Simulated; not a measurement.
# Rb4Se6Ge2, a composed functional: a self-consistent calculation at fixed positions

Program: an electronic-structure code (development build), plane waves with its own PAW datasets. The cell is strained, with displaced atoms. It was generated, and needn't be a real material.

## Input

Lengths are in Å, energies in eV and positions fractional. Keys for the starting density, mixing and convergence are left out.

```yaml
crystal:
  lattice:
    - [0.025856, 7.078221, 0.04305]
    - [7.000959, -3.513945, 0.140289]
    - [-1.492858, 3.484685, -7.868801]
  atoms:
    - { symbol: Rb, position: [0.828125, 0.404948, 0.781927] }
    - { symbol: Rb, position: [0.156566, 0.557643, 0.197306] }
    - { symbol: Se, position: [0.11213, 0.774672, 0.570226] }
    - { symbol: Se, position: [0.936673, 0.187305, 0.418938] }
    - { symbol: Ge, position: [0.105279, 0.061216, 0.80778] }
    - { symbol: Ge, position: [0.855497, 0.940885, 0.184136] }
    - { symbol: Se, position: [0.274468, 0.993368, 0.020345] }
    - { symbol: Se, position: [0.696145, 0.020727, 0.021165] }
    - { symbol: Rb, position: [0.560451, 0.784219, 0.620569] }
    - { symbol: Rb, position: [0.44783, 0.197827, 0.335606] }
    - { symbol: Se, position: [0.322646, 0.398705, 0.807725] }
    - { symbol: Se, position: [0.720965, 0.611828, 0.224239] }
kpoints:
  mp_grid: { grid: [3, 3, 3], shift: [0.5, 0.0, 0.5] }
magnetization:
  spin_polarized: false
scf:
  occupations: { method: fermi_dirac }
  lower_state_search: "off"
hamiltonian:
  pseudopotentials: { kind: paw }
  xc: { exchange: r2scan, correlation: pbe }
basis:
  ecutwfc: 500
```

## Result

- Free energy: -54590.8009 eV per cell, -4549.2334 eV per atom (its zero depends on the PAW datasets)
- Energy extrapolated to zero smearing: -54590.7982 eV per cell
- Valence electrons: 160
- k-points at the start of the run: 14
- Spin: not polarised

Electrons near each atom are the smooth valence density's integral over a sphere (radii in Å: Rb 1.40, Se 1.40, Ge 1.40). The spheres may overlap, only waves up to 11 Å⁻¹ are summed, and the values aren't ionic charges.

| Atom | Electrons |
|---|---|
| Rb 1 | 7.49 |
| Rb 2 | 7.51 |
| Se 3 | 14.99 |
| Se 4 | 15.10 |
| Ge 5 | 12.65 |
| Ge 6 | 12.89 |
| Se 7 | 14.95 |
| Se 8 | 15.02 |
| Rb 9 | 7.49 |
| Rb 10 | 7.54 |
| Se 11 | 15.04 |
| Se 12 | 15.08 |

Long-wave Fourier components of the smooth valence density, as its integral over the cell times exp(-iG·r), in electrons:

| h k l | d, Å | Re | Im |
|---|---|---|---|
| 0 0 1 | 7.853 | 15.0 | -6.50 |
| 0 1 0 | 6.859 | 28.5 | -1.03 |
| 1 0 0 | 6.078 | 19.8 | -0.41 |
| 1 -1 1 | 6.009 | 10.7 | -1.03 |
| 0 1 -1 | 5.805 | 9.95 | 0.22 |
| 1 -1 0 | 5.665 | 18.7 | 1.84 |
| 1 0 1 | 5.643 | 18.8 | -1.06 |
| 0 1 1 | 4.700 | 26.0 | -10.4 |
| 1 0 -1 | 4.258 | -45.5 | 1.64 |
| 1 -1 2 | 4.201 | -43.0 | 15.1 |
| 0 0 2 | 3.926 | -9.33 | -3.84 |
| 1 1 0 | 3.908 | 7.48 | 1.35 |
| 1 -2 1 | 3.878 | 4.67 | -5.58 |
| 1 -1 -1 | 3.862 | 5.50 | -1.32 |

This state isn't known to be the ground state.
